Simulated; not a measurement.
# Bi2InLu, a composed functional: a self-consistent calculation at fixed positions

Program: an electronic-structure code (development build), plane waves with its own PAW datasets. The cell is disordered. It was generated, and needn't be a real material.

## Input

Lengths are in Å, energies in eV and positions fractional. Keys for the starting density, mixing and convergence are left out.

```yaml
crystal:
  lattice:
    - [5.785691, 0.337246, 0.095261]
    - [-0.191295, 5.087495, 0.118189]
    - [-0.867022, 0.353799, 3.939792]
  atoms:
    - { symbol: Bi, position: [0.840706, 0.144325, 0.495549] }
    - { symbol: Bi, position: [0.367747, 0.121688, 0.886782] }
    - { symbol: In, position: [0.660192, 0.625693, 0.023524] }
    - { symbol: Lu, position: [0.203069, 0.645396, 0.367797] }
kpoints:
  mp_grid: { grid: [3, 4, 5], shift: [0.5, 0.5, 0.5] }
magnetization:
  spin_polarized: false
scf:
  occupations: { method: fermi_dirac }
  lower_state_search: "off"
hamiltonian:
  pseudopotentials: { kind: paw }
  xc: { exchange: rpbe, correlation: lyp }
basis:
  ecutwfc: 420
```

## Result

- Free energy: -45128.4246 eV per cell, -11282.1061 eV per atom (its zero depends on the PAW datasets)
- Energy extrapolated to zero smearing: -45128.3796 eV per cell
- Valence electrons: 68
- k-points at the start of the run: 30
- Spin: not polarised

Electrons near each atom are the smooth valence density's integral over a sphere (radii in Å: Bi 1.40, In 1.40, Lu 1.40). The spheres may overlap, only waves up to 11 Å⁻¹ are summed, and the values aren't ionic charges.

| Atom | Electrons |
|---|---|
| Bi 1 | 12.87 |
| Bi 2 | 12.97 |
| In 3 | 11.54 |
| Lu 4 | 22.78 |

Long-wave Fourier components of the smooth valence density, as its integral over the cell times exp(-iG·r), in electrons:

| h k l | d, Å | Re | Im |
|---|---|---|---|
| 1 0 0 | 5.682 | -1.09 | -10.5 |
| 0 1 0 | 5.052 | -4.75 | 7.02 |
| 0 0 1 | 3.943 | -6.49 | -9.50 |
| 1 1 0 | 3.862 | 9.15 | 7.14 |
| 1 -1 0 | 3.694 | -12.0 | 4.25 |
| 1 0 -1 | 3.586 | -10.7 | 13.9 |
| 0 1 1 | 3.314 | 16.4 | 11.4 |
| 1 -1 -1 | 3.049 | 11.4 | -30.5 |
| 1 0 1 | 2.977 | -22.7 | -0.42 |
| 0 1 -1 | 2.936 | -12.7 | -13.6 |
| 2 0 0 | 2.841 | -20.6 | -1.41 |
| 1 1 -1 | 2.814 | -30.0 | -5.25 |
| 1 1 1 | 2.708 | -11.1 | -27.9 |
| 2 0 -1 | 2.555 | 19.5 | -10.5 |

This state isn't known to be the ground state.
